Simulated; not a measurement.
# Pt3In3Er3, a composed functional: a self-consistent calculation at fixed positions

Program: an electronic-structure code (development build), plane waves with its own PAW datasets. The cell is a known structure type with other elements put in, at an estimated volume. It was generated, and needn't be a real material.

## Input

Lengths are in Å, energies in eV and positions fractional. Keys for the starting density, mixing and convergence are left out.

```yaml
crystal:
  lattice:
    - [3.68185226, 6.37715518, 0.0]
    - [-3.68185226, 6.37715518, 0.0]
    - [0.0, 0.0, 3.80874575]
  atoms:
    - { symbol: Pt, position: [0.0, 0.0, 0.5] }
    - { symbol: In, position: [0.245, 0.755, 0.0] }
    - { symbol: In, position: [0.755, 0.0, 0.0] }
    - { symbol: In, position: [0.0, 0.245, 0.0] }
    - { symbol: Er, position: [0.585, 0.415, 0.5] }
    - { symbol: Er, position: [0.415, 0.0, 0.5] }
    - { symbol: Er, position: [0.0, 0.585, 0.5] }
    - { symbol: Pt, position: [0.3333, 0.3334, 0.0] }
    - { symbol: Pt, position: [0.6667, 0.6666, 0.0] }
kpoints:
  mp_grid: { grid: [3, 3, 5], shift: [0.0, 0.0, 0.0] }
magnetization:
  spin_polarized: false
scf:
  occupations: { method: gaussian, width: 0.022 }
  lower_state_search: "off"
hamiltonian:
  pseudopotentials: { kind: paw }
  xc:
    exchange: { pbe: { weight: 1.0, kappa: 1.234, mu: 0.2263 } }
    correlation: pbe
basis:
  ecutwfc: 420
```

## Result

- Free energy: -90776.1160 eV per cell, -10086.2351 eV per atom (its zero depends on the PAW datasets)
- Energy extrapolated to zero smearing: -90776.0978 eV per cell
- Valence electrons: 159
- k-points at the start of the run: 12
- Spin: not polarised

Electrons near each atom are the smooth valence density's integral over a sphere (radii in Å: Pt 1.40, In 1.40, Er 1.40). The spheres may overlap, only waves up to 11 Å⁻¹ are summed, and the values aren't ionic charges.

| Atom | Electrons |
|---|---|
| Pt 1 | 17.34 |
| In 2 | 11.75 |
| In 3 | 11.75 |
| In 4 | 11.75 |
| Er 5 | 20.12 |
| Er 6 | 20.12 |
| Er 7 | 20.12 |
| Pt 8 | 17.11 |
| Pt 9 | 17.11 |

Long-wave Fourier components of the smooth valence density, as its integral over the cell times exp(-iG·r), in electrons:

| h k l | d, Å | Re | Im |
|---|---|---|---|
| 0 1 0 | 6.377 | -2.23 | 0.00 |
| 1 0 0 | 6.377 | -2.21 | 0.00 |
| 1 1 0 | 6.377 | -2.21 | 0.00 |
| 0 0 1 | 3.809 | -9.59 | 0.00 |
| 1 2 0 | 3.682 | 9.81 | -13.8 |
| 1 -1 0 | 3.682 | 9.81 | -13.8 |
| 2 1 0 | 3.682 | 9.81 | 13.8 |
| 0 1 1 | 3.270 | -3.86 | 0.00 |
| 0 1 -1 | 3.270 | -3.86 | 0.00 |
| 1 0 1 | 3.270 | -3.85 | 0.00 |
| 1 0 -1 | 3.270 | -3.85 | 0.00 |
| 1 1 1 | 3.270 | -3.85 | 0.00 |
| 1 1 -1 | 3.270 | -3.85 | 0.00 |
| 0 2 0 | 3.189 | 21.8 | 0.00 |

This state isn't known to be the ground state.
